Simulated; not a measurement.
# HoKS2, r2SCAN: a self-consistent calculation at fixed positions

Program: an electronic-structure code (development build), plane waves with its own PAW datasets. The cell is a known structure type with other elements put in, then strained and with its atoms displaced. It was generated, and needn't be a real material.

## Input

Lengths are in Å, energies in eV and positions fractional. Keys for the starting density, mixing and convergence are left out.

```yaml
crystal:
  lattice:
    - [3.931997, -0.007726, -0.000812]
    - [-1.972689, 3.386551, 0.004487]
    - [-1.969728, 1.140125, 7.224597]
  atoms:
    - { symbol: Ho, position: [0.460615, 0.462904, 0.505376] }
    - { symbol: K, position: [0.988697, 0.974977, 0.988735] }
    - { symbol: S, position: [0.2472, 0.846758, 0.673793] }
    - { symbol: S, position: [0.804591, 0.216807, 0.284414] }
kpoints:
  mp_grid: { grid: [5, 5, 3], shift: [0.5, 0.0, 0.5] }
magnetization:
  spin_polarized: false
scf:
  occupations: { method: fermi_dirac, width: 0.0769 }
  lower_state_search: standard
hamiltonian:
  pseudopotentials: { kind: paw }
  xc: r2scan
basis:
  ecutwfc: 500
```

## Result

- Free energy: -14688.9102 eV per cell, -3672.2276 eV per atom (its zero depends on the PAW datasets)
- Energy extrapolated to zero smearing: -14688.7882 eV per cell
- Valence electrons: 42
- k-points at the start of the run: 38
- Spin: not polarised

Electrons near each atom are the smooth valence density's integral over a sphere (radii in Å: Ho 1.40, K 1.40, S 1.32). The spheres may overlap, only waves up to 11 Å⁻¹ are summed, and the values aren't ionic charges.

| Atom | Electrons |
|---|---|
| Ho 1 | 19.13 |
| K 2 | 7.87 |
| S 3 | 5.63 |
| S 4 | 5.41 |

Long-wave Fourier components of the smooth valence density, as the integral over the cell of the density times exp(-iG·r), in electrons:

| h k l | d, Å | Re | Im |
|---|---|---|---|
| 0 0 1 | 7.223 | -14.8 | 0.66 |
| 0 0 2 | 3.611 | 15.5 | -1.63 |
| 1 -1 -1 | 3.365 | -10.6 | -1.41 |
| 1 0 0 | 3.353 | -7.34 | -3.38 |
| 0 1 0 | 3.341 | -6.01 | -2.99 |
| 1 -1 0 | 3.247 | 14.5 | -0.46 |
| 1 0 -1 | 3.238 | 13.3 | 5.74 |
| 0 1 1 | 3.231 | 13.1 | 4.50 |
| 1 -1 -2 | 2.885 | 22.8 | -1.14 |
| 1 0 1 | 2.877 | 22.0 | 3.33 |
| 0 1 -1 | 2.866 | 20.8 | 2.64 |
| 1 -1 1 | 2.676 | -4.50 | 0.75 |
| 1 0 -2 | 2.671 | -5.39 | -5.08 |
| 0 1 2 | 2.670 | -6.74 | -0.68 |

This state isn't known to be the ground state. Spin polarisation was switched off, and a magnetic state may lie much lower.
